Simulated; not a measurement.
# Eu2P3LiMn4, PBE: a self-consistent calculation at fixed positions

Program: an electronic-structure code (development build), plane waves with its own PAW datasets. The cell is a crystal's, with a point defect. It was generated, and needn't be a real material.

## Input

Lengths are in Å, energies in eV and positions fractional. Keys for the starting density, mixing and convergence are left out.

```yaml
crystal:
  lattice:
    - [6.429624, 3.661258, -0.017411]
    - [-2.018614, 3.445454, -0.073482]
    - [0.047599, -0.116577, 6.785947]
  atoms:
    - { symbol: Eu, position: [0.990204, 0.01965, 0.992596] }
    - { symbol: Eu, position: [0.490415, 0.469283, 0.991262] }
    - { symbol: P, position: [0.152698, 0.527601, 0.254113] }
    - { symbol: Li, position: [0.69607, 0.044541, 0.277456] }
    - { symbol: P, position: [0.314731, 0.955625, 0.725272] }
    - { symbol: P, position: [0.838117, 0.481913, 0.729013] }
    - { symbol: Mn, position: [0.191094, 0.493863, 0.613912] }
    - { symbol: Mn, position: [0.666573, 0.008607, 0.621296] }
    - { symbol: Mn, position: [0.356875, 0.021815, 0.365045] }
    - { symbol: Mn, position: [0.851587, 0.538032, 0.371641] }
kpoints:
  mp_grid: { grid: [3, 5, 3], shift: [0.0, 0.5, 0.0] }
magnetization:
  spin_polarized: false
scf:
  occupations: { method: fermi_dirac }
  lower_state_search: "off"
hamiltonian:
  pseudopotentials: { kind: paw }
  xc: pbe
basis:
  ecutwfc: 420
```

## Result

- Free energy: -35585.8949 eV per cell, -3558.5895 eV per atom (its zero depends on the PAW datasets)
- Energy extrapolated to zero smearing: -35584.8127 eV per cell
- Valence electrons: 112
- k-points at the start of the run: 23
- Spin: not polarised

Electrons near each atom are the smooth valence density's integral over a sphere (radii in Å: Eu 1.40, P 1.39, Li 1.40, Mn 1.40). The spheres may overlap, only waves up to 11 Å⁻¹ are summed, and the values aren't ionic charges.

| Atom | Electrons |
|---|---|
| Eu 1 | 14.73 |
| Eu 2 | 14.68 |
| P 3 | 4.58 |
| Li 4 | 3.19 |
| P 5 | 4.74 |
| P 6 | 4.58 |
| Mn 7 | 14.52 |
| Mn 8 | 14.25 |
| Mn 9 | 14.18 |
| Mn 10 | 14.30 |

Long-wave Fourier components of the smooth valence density, as its integral over the cell times exp(-iG·r), in electrons:

| h k l | d, Å | Re | Im |
|---|---|---|---|
| 1 0 0 | 7.398 | -0.20 | -1.83 |
| 0 0 1 | 6.782 | -11.3 | 1.17 |
| 1 0 -1 | 5.013 | 1.49 | 2.07 |
| 1 0 1 | 4.987 | 0.98 | -1.53 |
| 0 1 0 | 3.991 | -0.41 | -3.32 |
| 2 0 0 | 3.699 | -3.39 | 7.77 |
| 1 -1 0 | 3.531 | -4.45 | 0.20 |
| 0 1 -1 | 3.496 | -0.81 | -3.59 |
| 1 1 0 | 3.494 | -7.49 | 7.19 |
| 0 0 2 | 3.391 | 12.8 | 1.79 |
| 0 1 1 | 3.386 | 1.40 | -3.33 |
| 2 0 -1 | 3.255 | 14.7 | 4.54 |
| 2 0 1 | 3.240 | 54.7 | -3.56 |
| 1 -1 1 | 3.171 | 12.8 | 1.21 |

This state isn't known to be the ground state.
